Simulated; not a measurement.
# Li2Be2Ga2O6, PBE: a self-consistent calculation at fixed positions

Program: an electronic-structure code (development build), plane waves with its own PAW datasets. The cell is a known structure type with other elements put in, at an estimated volume. It was generated, and needn't be a real material.

## Input

Lengths are in Å, energies in eV and positions fractional. Keys for the starting density, mixing and convergence are left out.

```yaml
crystal:
  lattice:
    - [4.910717, 0.0, 0.0]
    - [2.410126, 4.351558, 0.0]
    - [1.932409, 1.583552, 5.736303]
  atoms:
    - { symbol: Li, position: [0.7419, 0.1288, 0.1632] }
    - { symbol: Li, position: [0.2581, 0.8712, 0.8368] }
    - { symbol: Be, position: [0.3572, 0.7275, 0.3424] }
    - { symbol: Be, position: [0.6428, 0.2725, 0.6576] }
    - { symbol: Ga, position: [0.0705, 0.403, 0.2692] }
    - { symbol: Ga, position: [0.9295, 0.597, 0.7308] }
    - { symbol: O, position: [0.1246, 0.688, 0.20826] }
    - { symbol: O, position: [0.8754, 0.312, 0.79174] }
    - { symbol: O, position: [0.3294, 0.0983, 0.2598] }
    - { symbol: O, position: [0.6706, 0.9017, 0.7402] }
    - { symbol: O, position: [0.2565, 0.5768, 0.66029] }
    - { symbol: O, position: [0.7435, 0.4232, 0.33971] }
kpoints:
  mp_grid: { grid: [4, 4, 3], shift: [0.0, 0.5, 0.0] }
magnetization:
  spin_polarized: false
scf:
  occupations: { method: gaussian, width: 0.2027 }
  lower_state_search: "off"
hamiltonian:
  pseudopotentials: { kind: paw }
  xc: pbe
basis:
  ecutwfc: 420
```

## Result

- Free energy: -11559.5229 eV per cell, -963.2936 eV per atom (its zero depends on the PAW datasets)
- Energy extrapolated to zero smearing: -11559.5229 eV per cell
- Valence electrons: 72
- k-points at the start of the run: 24
- Spin: not polarised

Electrons near each atom are the smooth valence density's integral over a sphere (radii in Å: Li 1.40, Be 1.31, Ga 1.40, O 0.95). The spheres may overlap, only waves up to 11 Å⁻¹ are summed, and the values aren't ionic charges.

| Atom | Electrons |
|---|---|
| Li 1 | 3.09 |
| Li 2 | 3.09 |
| Be 3 | 3.26 |
| Be 4 | 3.26 |
| Ga 5 | 17.70 |
| Ga 6 | 17.70 |
| O 7 | 6.10 |
| O 8 | 6.10 |
| O 9 | 6.14 |
| O 10 | 6.14 |
| O 11 | 6.07 |
| O 12 | 6.07 |

Long-wave Fourier components of the smooth valence density, as its integral over the cell times exp(-iG·r), in electrons:

| h k l | d, Å | Re | Im |
|---|---|---|---|
| 0 0 1 | 5.736 | -5.43 | 0.00 |
| 1 0 0 | 4.241 | 19.3 | 0.00 |
| 0 1 0 | 4.195 | -18.8 | 0.00 |
| 1 1 1 | 4.064 | -2.36 | 0.00 |
| 0 1 1 | 3.919 | -6.46 | 0.00 |
| 1 1 0 | 3.912 | -15.8 | 0.00 |
| 1 0 1 | 3.703 | -12.6 | 0.00 |
| 1 0 -1 | 3.178 | 12.6 | 0.00 |
| 0 1 -1 | 3.024 | 18.7 | 0.00 |
| 1 1 2 | 2.929 | 34.0 | 0.00 |
| 0 0 2 | 2.868 | -39.6 | 0.00 |
| 1 1 -1 | 2.764 | 5.34 | 0.00 |
| 0 1 2 | 2.730 | 19.3 | 0.00 |
| 1 0 2 | 2.573 | -19.6 | 0.00 |

This state isn't known to be the ground state.
